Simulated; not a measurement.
# SmGe, PBE with spin-orbit coupling: a self-consistent calculation at fixed positions

Program: an electronic-structure code (development build), plane waves with its own PAW datasets. The cell is a known structure type with other elements put in, at an estimated volume. It was generated, and needn't be a real material.

## Input

Lengths are in Å, energies in eV and positions fractional. Keys for the starting density, mixing and convergence are left out.

```yaml
crystal:
  lattice:
    - [0.0, 2.9823513, 2.9823513]
    - [2.9823513, 0.0, 2.9823513]
    - [2.9823513, 2.9823513, 0.0]
  atoms:
    - { symbol: Sm, position: [0.5, 0.5, 0.5], spin: 5, spin_axis: [-0.01329, 0.48348, 0.87526] }
    - { symbol: Ge, position: [0.0, 0.0, 0.0] }
kpoints:
  mp_grid: { grid: [5, 5, 5], shift: [0.0, 0.0, 0.0] }
magnetization:
  noncollinear: true
  spin_orbit: true
scf:
  occupations: { method: gaussian, width: 0.0226 }
hamiltonian:
  pseudopotentials: { kind: paw_fr }
  xc: pbe
basis:
  ecutwfc: 420
```

## Result

- Free energy: -12548.8811 eV per cell, -6274.4406 eV per atom (its zero depends on the PAW datasets)
- Energy extrapolated to zero smearing: -12548.8792 eV per cell
- Valence electrons: 30
- k-points at the start of the run: 63
- Spin: spinor wavefunctions
- Total spin moment of the cell: about (-3.2, 3.1, 3.1) μB

Electrons near each atom are the smooth valence density's integral over a sphere (radii in Å: Sm 1.40, Ge 1.40). The spheres may overlap, only waves up to 11 Å⁻¹ are summed, and the values aren't ionic charges. The spin moments are the program's own, under a smooth weight round each atom that overlaps its neighbours', so an atom can show some of a neighbour's spin and they needn't add up to the total.

| Atom | Electrons | Spin moment (x, y, z), μB |
|---|---|---|
| Sm 1 | 13.71 | -2.96, 2.92, 2.85 |
| Ge 2 | 13.02 | 0.01, -0.01, -0.01 |

Long-wave Fourier components of the smooth valence density, as the integral over the cell of the density times exp(-iG·r), in electrons:

| h k l | d, Å | Re | Im |
|---|---|---|---|
| 0 0 1 | 3.444 | 0.65 | 0.00 |
| 0 1 0 | 3.444 | 0.65 | 0.00 |
| 1 0 0 | 3.444 | 0.65 | 0.00 |
| 1 1 1 | 3.444 | 0.65 | 0.00 |
| 0 1 1 | 2.982 | 18.2 | 0.00 |
| 1 0 1 | 2.982 | 18.2 | 0.00 |
| 1 1 0 | 2.982 | 18.2 | 0.00 |
| 1 2 1 | 2.109 | 13.2 | 0.00 |
| 2 1 1 | 2.109 | 13.2 | 0.00 |
| 0 1 -1 | 2.109 | 13.2 | 0.00 |
| 1 0 -1 | 2.109 | 13.2 | 0.00 |
| 1 1 2 | 2.109 | 13.2 | 0.00 |
| 1 -1 0 | 2.109 | 13.2 | 0.00 |
| 0 1 2 | 1.798 | 2.42 | 0.00 |

A later search on this cell and these settings reached a state 1.1 meV per atom lower, so the state above isn't the ground state. An open f shell has many self-consistent states, and a run often ends in a higher one.
